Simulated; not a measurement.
# Sr4O4, r2SCAN: a self-consistent calculation at fixed positions

Program: an electronic-structure code (development build), plane waves with its own PAW datasets. The cell is strained, with displaced atoms. It was generated, and needn't be a real material.

## Input

Lengths are in Å, energies in eV and positions fractional. Keys for the starting density, mixing and convergence are left out.

```yaml
crystal:
  lattice:
    - [-5.067183, -0.045523, -0.078105]
    - [0.078105, 0.025769, 5.043228]
    - [2.618167, 5.130976, 2.586435]
  atoms:
    - { symbol: Sr, position: [0.011724, 0.982928, 0.974533] }
    - { symbol: Sr, position: [0.445541, 0.538779, 0.933039] }
    - { symbol: Sr, position: [0.73128, 0.789668, 0.460054] }
    - { symbol: Sr, position: [0.27267, 0.200443, 0.515154] }
    - { symbol: O, position: [0.7828, 0.274177, 0.455772] }
    - { symbol: O, position: [0.259505, 0.702841, 0.529617] }
    - { symbol: O, position: [0.977274, 0.474997, 0.032416] }
    - { symbol: O, position: [0.501678, 0.972809, 0.00238] }
kpoints:
  mp_grid: { grid: [4, 4, 4], shift: [0.0, 0.0, 0.0] }
magnetization:
  spin_polarized: false
scf:
  occupations: { method: fermi_dirac }
  lower_state_search: "off"
hamiltonian:
  pseudopotentials: { kind: paw }
  xc: r2scan
basis:
  ecutwfc: 500
```

## Result

- Free energy: -16506.0072 eV per cell, -2063.2509 eV per atom (its zero depends on the PAW datasets)
- Energy extrapolated to zero smearing: -16506.0072 eV per cell
- Valence electrons: 64
- k-points at the start of the run: 36
- Spin: not polarised

Electrons near each atom are the smooth valence density's integral over a sphere (radii in Å: Sr 1.40, O 0.95). The spheres may overlap, only waves up to 11 Å⁻¹ are summed, and the values aren't ionic charges.

| Atom | Electrons |
|---|---|
| Sr 1 | 8.16 |
| Sr 2 | 8.40 |
| Sr 3 | 8.19 |
| Sr 4 | 8.23 |
| O 5 | 5.67 |
| O 6 | 5.76 |
| O 7 | 5.65 |
| O 8 | 5.73 |

Long-wave Fourier components of the smooth valence density, as its integral over the cell times exp(-iG·r), in electrons:

| h k l | d, Å | Re | Im |
|---|---|---|---|
| 0 0 1 | 5.095 | -0.23 | 1.22 |
| 1 0 -1 | 4.568 | -4.45 | 1.49 |
| 0 1 1 | 4.536 | -1.79 | 1.60 |
| 1 0 0 | 4.504 | -0.65 | -1.97 |
| 0 1 0 | 4.501 | 1.29 | 2.31 |
| 1 -1 -1 | 3.629 | -0.17 | -2.29 |
| 1 1 0 | 3.519 | -0.05 | -2.39 |
| 1 -1 -2 | 2.984 | 0.41 | -3.73 |
| 1 -1 0 | 2.929 | -1.28 | 4.07 |
| 1 1 -1 | 2.903 | 1.04 | -4.63 |
| 1 1 1 | 2.888 | -0.75 | 2.98 |
| 1 0 -2 | 2.844 | 5.78 | 1.29 |
| 0 1 2 | 2.830 | 2.02 | 1.33 |
| 0 1 -1 | 2.804 | 1.17 | 1.94 |

This state isn't known to be the ground state.
